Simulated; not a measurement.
# S4Tl2In2, a composed functional: a self-consistent calculation at fixed positions

Program: an electronic-structure code (development build), plane waves with its own PAW datasets. The cell is strained, with displaced atoms. It was generated, and needn't be a real material.

## Input

Lengths are in Å, energies in eV and positions fractional. Keys for the starting density, mixing and convergence are left out.

```yaml
crystal:
  lattice:
    - [3.872752, -0.021269, 0.018237]
    - [-1.954795, 3.384165, 0.017308]
    - [0.070852, 0.118551, 14.841482]
  atoms:
    - { symbol: S, position: [0.34381, 0.655097, 0.589656] }
    - { symbol: S, position: [0.656573, 0.315735, 0.098124] }
    - { symbol: S, position: [0.310348, 0.643457, 0.906361] }
    - { symbol: S, position: [0.685034, 0.326221, 0.40193] }
    - { symbol: Tl, position: [0.297406, 0.630311, 0.250798] }
    - { symbol: Tl, position: [0.701455, 0.365369, 0.75075] }
    - { symbol: In, position: [0.023794, 0.028786, 0.00545] }
    - { symbol: In, position: [0.990572, 0.965949, 0.499433] }
kpoints:
  mp_grid: { grid: [5, 5, 2], shift: [0.5, 0.0, 0.5] }
magnetization:
  spin_polarized: false
scf:
  occupations: { method: gaussian, width: 0.0194 }
  lower_state_search: "off"
hamiltonian:
  pseudopotentials: { kind: paw }
  xc:
    exchange: { pbe: { weight: 1.0, kappa: 1.239, mu: 0.1923 } }
    correlation: { pbe: { weight: 1.0, beta: 0.0874 } }
basis:
  ecutwfc: 420
```

## Result

- Free energy: -37524.5707 eV per cell, -4690.5713 eV per atom (its zero depends on the PAW datasets)
- Energy extrapolated to zero smearing: -37524.5707 eV per cell
- Valence electrons: 76
- k-points at the start of the run: 25
- Spin: not polarised

Electrons near each atom are the smooth valence density's integral over a sphere (radii in Å: S 1.32, Tl 1.40, In 1.40). The spheres may overlap, only waves up to 11 Å⁻¹ are summed, and the values aren't ionic charges.

| Atom | Electrons |
|---|---|
| S 1 | 5.32 |
| S 2 | 5.32 |
| S 3 | 5.29 |
| S 4 | 5.30 |
| Tl 5 | 11.16 |
| Tl 6 | 11.15 |
| In 7 | 11.38 |
| In 8 | 11.39 |

Long-wave Fourier components of the smooth valence density, as the integral over the cell of the density times exp(-iG·r), in electrons:

| h k l | d, Å | Re | Im |
|---|---|---|---|
| 0 0 1 | 14.840 | -0.09 | -0.87 |
| 0 0 2 | 7.420 | 8.11 | -0.35 |
| 0 0 3 | 4.947 | -0.38 | -0.90 |
| 0 0 4 | 3.710 | 23.8 | -1.60 |
| 1 -1 0 | 3.375 | 1.95 | -0.35 |
| 0 1 0 | 3.373 | -0.84 | -0.49 |
| 1 0 0 | 3.342 | 5.71 | -0.78 |
| 0 1 1 | 3.300 | 5.34 | -4.05 |
| 1 -1 1 | 3.291 | 7.21 | 1.25 |
| 1 -1 -1 | 3.290 | -7.18 | 0.89 |
| 0 1 -1 | 3.278 | -5.20 | -2.82 |
| 1 0 1 | 3.272 | -8.39 | -2.22 |
| 1 0 -1 | 3.250 | 8.42 | -1.80 |
| 0 1 2 | 3.089 | 22.4 | -0.38 |

This state isn't known to be the ground state.
